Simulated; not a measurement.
# ZnAuF3, PBE: a self-consistent calculation at fixed positions

Program: an electronic-structure code (development build), plane waves with its own PAW datasets. The cell is a known structure type with other elements put in, then strained and with its atoms displaced. It was generated, and needn't be a real material.

## Input

Lengths are in Å, energies in eV and positions fractional. Keys for the starting density, mixing and convergence are left out.

```yaml
crystal:
  lattice:
    - [3.803666, 0.027163, 0.016324]
    - [0.027163, 3.941419, 0.072824]
    - [0.016324, 0.072824, 3.947528]
  atoms:
    - { symbol: Zn, position: [0.515079, 0.489988, 0.515704] }
    - { symbol: Au, position: [0.995182, 0.968325, 0.976251] }
    - { symbol: F, position: [0.504009, 0.518467, 0.017319] }
    - { symbol: F, position: [0.000406, 0.539914, 0.515111] }
    - { symbol: F, position: [0.503876, 0.00879, 0.478884] }
kpoints:
  mp_grid: { grid: [5, 5, 5], shift: [0.0, 0.0, 0.0] }
magnetization:
  spin_polarized: false
scf:
  occupations: { method: fermi_dirac }
  lower_state_search: "off"
hamiltonian:
  pseudopotentials: { kind: paw }
  xc: pbe
basis:
  ecutwfc: 420
```

## Result

- Free energy: -18891.4171 eV per cell, -3778.2834 eV per atom (its zero depends on the PAW datasets)
- Energy extrapolated to zero smearing: -18891.4110 eV per cell
- Valence electrons: 52
- k-points at the start of the run: 63
- Spin: not polarised

Electrons near each atom are the smooth valence density's integral over a sphere (radii in Å: Zn 1.40, Au 1.40, F 0.96). The spheres may overlap, only waves up to 11 Å⁻¹ are summed, and the values aren't ionic charges.

| Atom | Electrons |
|---|---|
| Zn 1 | 12.21 |
| Au 2 | 17.49 |
| F 3 | 6.72 |
| F 4 | 6.75 |
| F 5 | 6.72 |

Long-wave Fourier components of the smooth valence density, as its integral over the cell times exp(-iG·r), in electrons:

| h k l | d, Å | Re | Im |
|---|---|---|---|
| 0 0 1 | 3.945 | -1.44 | 2.15 |
| 0 1 0 | 3.939 | -1.41 | 4.07 |
| 1 0 0 | 3.803 | -1.43 | 1.59 |
| 0 1 1 | 2.840 | 13.2 | 2.52 |
| 1 1 0 | 2.755 | 13.6 | 3.21 |
| 1 0 1 | 2.749 | 13.4 | 2.17 |
| 0 1 -1 | 2.738 | 13.6 | 2.03 |
| 1 0 -1 | 2.727 | 13.5 | -2.97 |
| 1 -1 0 | 2.717 | 13.4 | -4.02 |
| 1 1 1 | 2.293 | 14.3 | 1.78 |
| 1 -1 -1 | 2.259 | 14.3 | -0.35 |
| 1 1 -1 | 2.226 | 14.6 | -1.57 |
| 1 -1 1 | 2.218 | 14.8 | 2.94 |
| 0 0 2 | 1.973 | 24.5 | 0.25 |

This state isn't known to be the ground state.
